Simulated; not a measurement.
# Gd2Tl6, a composed functional: a self-consistent calculation at fixed positions

Program: an electronic-structure code (development build), plane waves with its own PAW datasets. The cell matches entry 1523857 of the Crystallography Open Database, at 0.980 times its volume per atom.

## Input

Lengths are in Å, energies in eV and positions fractional. Keys for the starting density, mixing and convergence are left out.

```yaml
crystal:
  lattice:
    - [9.3174646, 0.0, 0.0]
    - [0.0, 4.6587323, 0.0]
    - [0.0, 0.0, 4.6587323]
  atoms:
    - { symbol: Gd, position: [0.0, 0.0, 0.0], spin: 7.0 }
    - { symbol: Gd, position: [0.5, 0.0, 0.0], spin: -7.0 }
    - { symbol: Tl, position: [0.0, 0.5, 0.5], spin: 0.0 }
    - { symbol: Tl, position: [0.5, 0.5, 0.5], spin: 0.0 }
    - { symbol: Tl, position: [0.25, 0.0, 0.5], spin: 0.0 }
    - { symbol: Tl, position: [0.75, 0.0, 0.5], spin: 0.0 }
    - { symbol: Tl, position: [0.25, 0.5, 0.0], spin: 0.0 }
    - { symbol: Tl, position: [0.75, 0.5, 0.0], spin: 0.0 }
kpoints:
  mp_grid: { grid: [2, 4, 4], shift: [0.0, 0.0, 0.0] }
magnetization:
  spin_polarized: true
scf:
  occupations: { method: fermi_dirac }
hamiltonian:
  pseudopotentials: { kind: paw }
  xc: { exchange: b88, correlation: pbe }
basis:
  ecutwfc: 420
```

## Result

- Free energy: -87647.1990 eV per cell, -10955.8999 eV per atom (its zero depends on the PAW datasets)
- Energy extrapolated to zero smearing: -87647.1098 eV per cell
- Valence electrons: 114
- k-points at the start of the run: 12
- Spin: collinear
- Total spin moment of the cell: about 0.0 μB

Electrons near each atom are the smooth valence density's integral over a sphere (radii in Å: Gd 1.40, Tl 1.40). The spheres may overlap, only waves up to 11 Å⁻¹ are summed, and the values aren't ionic charges. The spin moments are the program's own, from other spheres that don't overlap.

| Atom | Electrons | Spin moment, μB |
|---|---|---|
| Gd 1 | 15.74 | 6.98 |
| Gd 2 | 15.74 | -6.98 |
| Tl 3 | 11.38 | 0.00 |
| Tl 4 | 11.38 | 0.00 |
| Tl 5 | 11.38 | 0.00 |
| Tl 6 | 11.38 | 0.00 |
| Tl 7 | 11.38 | 0.00 |
| Tl 8 | 11.38 | 0.00 |

Long-wave Fourier components of the smooth valence density, as its integral over the cell times exp(-iG·r), in electrons:

| h k l | d, Å | Re | Im |
|---|---|---|---|
| 0 0 1 | 4.659 | 8.19 | 0.00 |
| 0 1 0 | 4.659 | 8.19 | 0.00 |
| 2 0 0 | 4.659 | 8.18 | 0.00 |
| 0 1 1 | 3.294 | 7.09 | 0.00 |
| 0 1 -1 | 3.294 | 7.09 | 0.00 |
| 2 0 1 | 3.294 | 7.09 | 0.00 |
| 2 0 -1 | 3.294 | 7.09 | 0.00 |
| 2 1 0 | 3.294 | 7.09 | 0.00 |
| 2 -1 0 | 3.294 | 7.09 | 0.00 |
| 2 1 1 | 2.690 | 55.1 | 0.00 |
| 2 1 -1 | 2.690 | 55.1 | 0.00 |
| 2 -1 1 | 2.690 | 55.1 | 0.00 |
| 2 -1 -1 | 2.690 | 55.1 | 0.00 |
| 0 0 2 | 2.329 | 45.6 | 0.00 |

This state isn't known to be the ground state.
